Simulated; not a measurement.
# Al2As2V2CaB6, r2SCAN: a self-consistent calculation at fixed positions

Program: an electronic-structure code (development build), plane waves with its own PAW datasets. The cell is a stack of two films. It was generated, and needn't be a real material.

## Input

Lengths are in Å, energies in eV and positions fractional. Keys for the starting density, mixing and convergence are left out.

```yaml
crystal:
  lattice:
    - [3.767537, 0.015399, 0.006094]
    - [-0.015399, -3.838785, -0.02918]
    - [0.019258, 0.092217, 11.967592]
  atoms:
    - { symbol: Al, position: [0.822713, 0.434177, 0.252027] }
    - { symbol: Al, position: [0.333761, 0.945262, 0.266649] }
    - { symbol: As, position: [0.825205, 0.893857, 0.055584] }
    - { symbol: As, position: [0.33363, 0.430025, 0.462286] }
    - { symbol: V, position: [0.812353, 0.917637, 0.391835] }
    - { symbol: V, position: [0.324518, 0.418939, 0.125926] }
    - { symbol: Ca, position: [0.561313, 0.750643, 0.837161] }
    - { symbol: B, position: [0.056701, 0.954628, 0.623574] }
    - { symbol: B, position: [0.073954, 0.527346, 0.624569] }
    - { symbol: B, position: [0.740962, 0.229584, 0.627017] }
    - { symbol: B, position: [0.334776, 0.232605, 0.622635] }
    - { symbol: B, position: [0.058558, 0.232241, 0.916296] }
    - { symbol: B, position: [0.031536, 0.227916, 0.753892] }
kpoints:
  mp_grid: { grid: [5, 5, 2], shift: [0.5, 0.5, 0.0] }
magnetization:
  spin_polarized: false
scf:
  occupations: { method: fermi_dirac }
  lower_state_search: "off"
hamiltonian:
  pseudopotentials: { kind: paw }
  xc: r2scan
basis:
  ecutwfc: 500
```

## Result

- Free energy: -19397.5251 eV per cell, -1492.1173 eV per atom (its zero depends on the PAW datasets)
- Energy extrapolated to zero smearing: -19397.3986 eV per cell
- Valence electrons: 90
- k-points at the start of the run: 26
- Spin: not polarised

Electrons near each atom are the smooth valence density's integral over a sphere (radii in Å: Al 1.40, As 1.40, V 1.40, Ca 1.40, B 1.15). The spheres may overlap, only waves up to 11 Å⁻¹ are summed, and the values aren't ionic charges.

| Atom | Electrons |
|---|---|
| Al 1 | 2.64 |
| Al 2 | 2.64 |
| As 3 | 14.06 |
| As 4 | 14.21 |
| V 5 | 12.24 |
| V 6 | 12.22 |
| Ca 7 | 8.47 |
| B 8 | 3.74 |
| B 9 | 3.64 |
| B 10 | 3.62 |
| B 11 | 4.12 |
| B 12 | 2.45 |
| B 13 | 2.90 |

Long-wave Fourier components of the smooth valence density, as its integral over the cell times exp(-iG·r), in electrons:

| h k l | d, Å | Re | Im |
|---|---|---|---|
| 0 0 1 | 11.966 | -2.36 | -10.2 |
| 0 0 2 | 5.983 | 15.3 | -2.66 |
| 0 0 3 | 3.989 | -6.49 | -24.6 |
| 0 1 0 | 3.838 | -0.42 | 2.35 |
| 1 0 0 | 3.767 | -1.64 | 0.90 |
| 0 1 -1 | 3.671 | 5.85 | 7.34 |
| 0 1 1 | 3.639 | 5.65 | 8.75 |
| 1 0 1 | 3.597 | 1.33 | 7.13 |
| 1 0 -1 | 3.590 | 1.22 | 8.38 |
| 0 1 -2 | 3.253 | 8.15 | -5.32 |
| 0 1 2 | 3.208 | -9.23 | 5.46 |
| 1 0 2 | 3.193 | -6.53 | -4.16 |
| 1 0 -2 | 3.184 | 9.40 | 3.56 |
| 0 0 4 | 2.992 | -15.7 | -1.97 |

This state isn't known to be the ground state.
